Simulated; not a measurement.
# Ba2Au4S4, a composed functional: a self-consistent calculation at fixed positions

Program: an electronic-structure code (development build), plane waves with its own PAW datasets. The cell is strained, with displaced atoms. It was generated, and needn't be a real material.

## Input

Lengths are in Å, energies in eV and positions fractional. Keys for the starting density, mixing and convergence are left out.

```yaml
crystal:
  lattice:
    - [0.087882, 6.297658, 0.014693]
    - [6.371027, 0.087882, 0.14436]
    - [3.085007, 3.178069, -6.276904]
  atoms:
    - { symbol: Ba, position: [0.375062, 0.631792, 0.744944] }
    - { symbol: Ba, position: [0.625867, 0.376893, 0.252191] }
    - { symbol: Au, position: [0.998369, 0.49523, 0.496688] }
    - { symbol: Au, position: [0.503846, 0.998379, 0.000599] }
    - { symbol: Au, position: [0.992834, 0.999347, 0.502936] }
    - { symbol: Au, position: [0.994414, 0.9964, 0.004513] }
    - { symbol: S, position: [0.129457, 0.376596, 0.235105] }
    - { symbol: S, position: [0.377031, 0.134706, 0.744801] }
    - { symbol: S, position: [0.874286, 0.629085, 0.761089] }
    - { symbol: S, position: [0.616686, 0.868975, 0.267432] }
kpoints:
  mp_grid: { grid: [3, 3, 3], shift: [0.5, 0.5, 0.5] }
magnetization:
  spin_polarized: false
scf:
  occupations: { method: fermi_dirac }
  lower_state_search: "off"
hamiltonian:
  pseudopotentials: { kind: paw }
  xc:
    exchange: { pbe: { weight: 1.0, kappa: 0.651, mu: 0.2226 } }
    correlation: { pbe: { weight: 1.0, beta: 0.089 } }
basis:
  ecutwfc: 420
```

## Result

- Free energy: -68022.6749 eV per cell, -6802.2675 eV per atom (its zero depends on the PAW datasets)
- Energy extrapolated to zero smearing: -68022.6749 eV per cell
- Valence electrons: 120
- k-points at the start of the run: 14
- Spin: not polarised

Electrons near each atom are the smooth valence density's integral over a sphere (radii in Å: Ba 1.40, Au 1.40, S 1.32). The spheres may overlap, only waves up to 11 Å⁻¹ are summed, and the values aren't ionic charges.

| Atom | Electrons |
|---|---|
| Ba 1 | 7.37 |
| Ba 2 | 7.36 |
| Au 3 | 17.96 |
| Au 4 | 17.96 |
| Au 5 | 17.91 |
| Au 6 | 17.95 |
| S 7 | 5.55 |
| S 8 | 5.55 |
| S 9 | 5.52 |
| S 10 | 5.57 |

Long-wave Fourier components of the smooth valence density, as its integral over the cell times exp(-iG·r), in electrons:

| h k l | d, Å | Re | Im |
|---|---|---|---|
| 0 0 1 | 6.351 | -0.24 | -0.54 |
| 0 1 0 | 5.796 | 22.9 | 0.44 |
| 1 0 0 | 5.649 | 22.6 | 1.69 |
| 1 0 1 | 5.633 | -22.0 | -0.45 |
| 0 1 1 | 5.590 | 22.2 | 0.96 |
| 1 1 1 | 4.539 | -0.86 | 1.20 |
| 1 -1 0 | 4.415 | 0.13 | 1.62 |
| 1 1 0 | 3.756 | -4.65 | 0.98 |
| 1 -1 1 | 3.675 | 4.52 | -0.22 |
| 1 1 2 | 3.633 | 4.42 | -1.04 |
| 0 1 -1 | 3.601 | 32.5 | 0.17 |
| 1 -1 -1 | 3.577 | -4.33 | -0.68 |
| 1 0 -1 | 3.520 | -31.5 | 0.12 |
| 1 0 2 | 3.508 | 31.0 | 0.72 |

This state isn't known to be the ground state.
